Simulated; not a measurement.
# PtNa2Cl6, HSE06: a self-consistent calculation at fixed positions

Program: an electronic-structure code (development build), plane waves with its own PAW datasets. The cell is a known structure type with other elements put in, at an estimated volume. It was generated, and needn't be a real material.

## Input

Lengths are in Å, energies in eV and positions fractional. Keys for the starting density, mixing and convergence are left out.

```yaml
crystal:
  lattice:
    - [0.0, 4.768521, 4.768521]
    - [4.768521, 0.0, 4.768521]
    - [4.768521, 4.768521, 0.0]
  atoms:
    - { symbol: Pt, position: [0.0, 0.0, 0.0] }
    - { symbol: Na, position: [0.25, 0.25, 0.25] }
    - { symbol: Na, position: [0.75, 0.75, 0.75] }
    - { symbol: Cl, position: [0.765, 0.235, 0.235] }
    - { symbol: Cl, position: [0.235, 0.765, 0.235] }
    - { symbol: Cl, position: [0.235, 0.765, 0.765] }
    - { symbol: Cl, position: [0.765, 0.235, 0.765] }
    - { symbol: Cl, position: [0.235, 0.235, 0.765] }
    - { symbol: Cl, position: [0.765, 0.765, 0.235] }
kpoints:
  mp_grid: { grid: [2, 2, 2], shift: [0, 0, 0] }
magnetization:
  spin_polarized: false
scf:
  occupations: { method: methfessel_paxton, width: 0.0906 }
hamiltonian:
  pseudopotentials: { kind: paw }
  xc: hse06
basis:
  ecutwfc: 420
```

## Result

The hybrid ran on the mesh above. Its free energy and density were then corrected to a 3×3×3 mesh, by adding the change that a PBE run showed between the two meshes.

- Free energy: -21988.6928 eV per cell, -2443.1881 eV per atom (its zero depends on the PAW datasets)
- Valence electrons: 78
- k-points at the start of the run: 3
- Spin: not polarised

Electrons near each atom are the smooth valence density's integral over a sphere (radii in Å: Pt 1.40, Na 1.40, Cl 1.28). The spheres may overlap, only waves up to 11 Å⁻¹ are summed, and the values aren't ionic charges.

| Atom | Electrons |
|---|---|
| Pt 1 | 17.58 |
| Na 2 | 8.05 |
| Na 3 | 8.05 |
| Cl 4 | 6.32 |
| Cl 5 | 6.32 |
| Cl 6 | 6.32 |
| Cl 7 | 6.32 |
| Cl 8 | 6.32 |
| Cl 9 | 6.32 |

Long-wave Fourier components of the smooth valence density, as its integral over the cell times exp(-iG·r), in electrons:

| h k l | d, Å | Re | Im |
|---|---|---|---|
| 0 0 1 | 5.506 | 18.3 | 0.00 |
| 0 1 0 | 5.506 | 18.3 | 0.00 |
| 1 0 0 | 5.506 | 18.3 | 0.00 |
| 1 1 1 | 5.506 | 18.3 | 0.00 |
| 0 1 1 | 4.769 | 9.95 | 0.00 |
| 1 0 1 | 4.769 | 9.95 | 0.00 |
| 1 1 0 | 4.769 | 9.95 | 0.00 |
| 0 1 -1 | 3.372 | 17.5 | 0.00 |
| 1 0 -1 | 3.372 | 17.5 | 0.00 |
| 1 1 2 | 3.372 | 17.5 | 0.00 |
| 1 2 1 | 3.372 | 17.5 | 0.00 |
| 1 -1 0 | 3.372 | 17.5 | 0.00 |
| 2 1 1 | 3.372 | 17.5 | 0.00 |
| 0 1 2 | 2.876 | 9.70 | 0.00 |

This state isn't known to be the ground state.
